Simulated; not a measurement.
# AgC, a composed functional: a self-consistent calculation at fixed positions

Program: an electronic-structure code (development build), plane waves with its own PAW datasets. The cell is a known structure type with other elements put in, at an estimated volume. It was generated, and needn't be a real material.

## Input

Lengths are in Å, energies in eV and positions fractional. Keys for the starting density, mixing and convergence are left out.

```yaml
crystal:
  lattice:
    - [3.626133, 0.0, 0.0]
    - [0.0, 3.626133, 0.0]
    - [0.0, 0.0, 3.626133]
  atoms:
    - { symbol: Ag, position: [0.0, 0.0, 0.0] }
    - { symbol: C, position: [0.5, 0.5, 0.5] }
kpoints:
  mp_grid: { grid: [3, 3, 3], shift: [0, 0, 0] }
magnetization:
  spin_polarized: false
scf:
  occupations: { method: fermi_dirac }
hamiltonian:
  pseudopotentials: { kind: paw }
  xc:
    exchange: pbe
    correlation: pbe
    exx: { coeff: 0.123, omega: 0.243 }
basis:
  ecutwfc: 420
```

## Result

The hybrid ran on the mesh above. Its free energy and density were then corrected to a 5×5×5 mesh, by adding the change that a PBE run showed between the two meshes.

- Free energy: -7835.7717 eV per cell, -3917.8859 eV per atom (its zero depends on the PAW datasets)
- Valence electrons: 23
- k-points at the start of the run: 4
- Spin: not polarised

Electrons near each atom are the smooth valence density's integral over a sphere (radii in Å: Ag 1.40, C 1.06). The spheres may overlap, only waves up to 11 Å⁻¹ are summed, and the values aren't ionic charges.

| Atom | Electrons |
|---|---|
| Ag 1 | 17.68 |
| C 2 | 2.87 |

Long-wave Fourier components of the smooth valence density, as its integral over the cell times exp(-iG·r), in electrons:

| h k l | d, Å | Re | Im |
|---|---|---|---|
| 0 0 1 | 3.626 | 11.6 | 0.00 |
| 0 1 0 | 3.626 | 11.6 | 0.00 |
| 1 0 0 | 3.626 | 11.6 | 0.00 |
| 0 1 1 | 2.564 | 12.8 | 0.00 |
| 0 1 -1 | 2.564 | 12.8 | 0.00 |
| 1 0 1 | 2.564 | 12.8 | 0.00 |
| 1 0 -1 | 2.564 | 12.8 | 0.00 |
| 1 1 0 | 2.564 | 12.8 | 0.00 |
| 1 -1 0 | 2.564 | 12.8 | 0.00 |
| 1 1 1 | 2.094 | 7.90 | 0.00 |
| 1 1 -1 | 2.094 | 7.90 | 0.00 |
| 1 -1 1 | 2.094 | 7.90 | 0.00 |
| 1 -1 -1 | 2.094 | 7.90 | 0.00 |
| 0 0 2 | 1.813 | 8.09 | 0.00 |

This state isn't known to be the ground state.
